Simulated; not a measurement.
# W2GaAlB2, HSE06: a self-consistent calculation at fixed positions

Program: an electronic-structure code (development build), plane waves with its own PAW datasets. The cell is a crystal's, with a point defect. It was generated, and needn't be a real material.

## Input

Lengths are in Å, energies in eV and positions fractional. Keys for the starting density, mixing and convergence are left out.

```yaml
crystal:
  lattice:
    - [3.165327, 0.070549, -0.05572]
    - [1.429451, -6.928028, -0.049205]
    - [0.053986, -0.009523, -3.009088]
  atoms:
    - { symbol: W, position: [0.913364, 0.175578, 0.764012] }
    - { symbol: W, position: [0.101199, 0.819064, 0.244512] }
    - { symbol: Ga, position: [0.300822, 0.396034, 0.267313] }
    - { symbol: Al, position: [0.700488, 0.602323, 0.751224] }
    - { symbol: B, position: [0.459587, 0.074064, 0.246573] }
    - { symbol: B, position: [0.531982, 0.932342, 0.748085] }
kpoints:
  mp_grid: { grid: [4, 2, 4], shift: [0, 0, 0] }
magnetization:
  spin_polarized: false
scf:
  occupations: { method: fermi_dirac }
hamiltonian:
  pseudopotentials: { kind: paw }
  xc: hse06
basis:
  ecutwfc: 420
```

## Result

The hybrid ran on the mesh above. Its free energy and density were then corrected to a 6×3×6 mesh, by adding the change that a PBE run showed between the two meshes.

- Free energy: -25405.9737 eV per cell, -4234.3290 eV per atom (its zero depends on the PAW datasets)
- Valence electrons: 50
- k-points at the start of the run: 20
- Spin: not polarised

Electrons near each atom are the smooth valence density's integral over a sphere (radii in Å: W 1.40, Ga 1.40, Al 1.40, B 1.15). The spheres may overlap, only waves up to 11 Å⁻¹ are summed, and the values aren't ionic charges.

| Atom | Electrons |
|---|---|
| W 1 | 12.98 |
| W 2 | 12.93 |
| Ga 3 | 12.65 |
| Al 4 | 2.72 |
| B 5 | 3.51 |
| B 6 | 3.50 |

Long-wave Fourier components of the smooth valence density, as its integral over the cell times exp(-iG·r), in electrons:

| h k l | d, Å | Re | Im |
|---|---|---|---|
| 0 1 0 | 6.958 | 4.04 | -5.82 |
| 0 2 0 | 3.479 | -5.73 | 8.17 |
| 1 0 0 | 3.113 | 6.80 | -8.88 |
| 1 1 0 | 3.054 | 6.99 | 7.72 |
| 0 0 1 | 3.008 | -0.05 | -8.52 |
| 0 1 1 | 2.768 | 6.58 | 7.05 |
| 0 1 -1 | 2.753 | -4.26 | -6.55 |
| 1 -1 0 | 2.668 | 3.64 | 4.68 |
| 1 2 0 | 2.560 | 4.48 | -4.44 |
| 0 3 0 | 2.319 | -6.51 | -7.74 |
| 0 2 1 | 2.284 | 13.3 | -2.74 |
| 0 2 -1 | 2.267 | -14.3 | 0.64 |
| 1 0 1 | 2.200 | -11.8 | 3.46 |
| 1 1 1 | 2.183 | 12.6 | 1.40 |

This state isn't known to be the ground state.
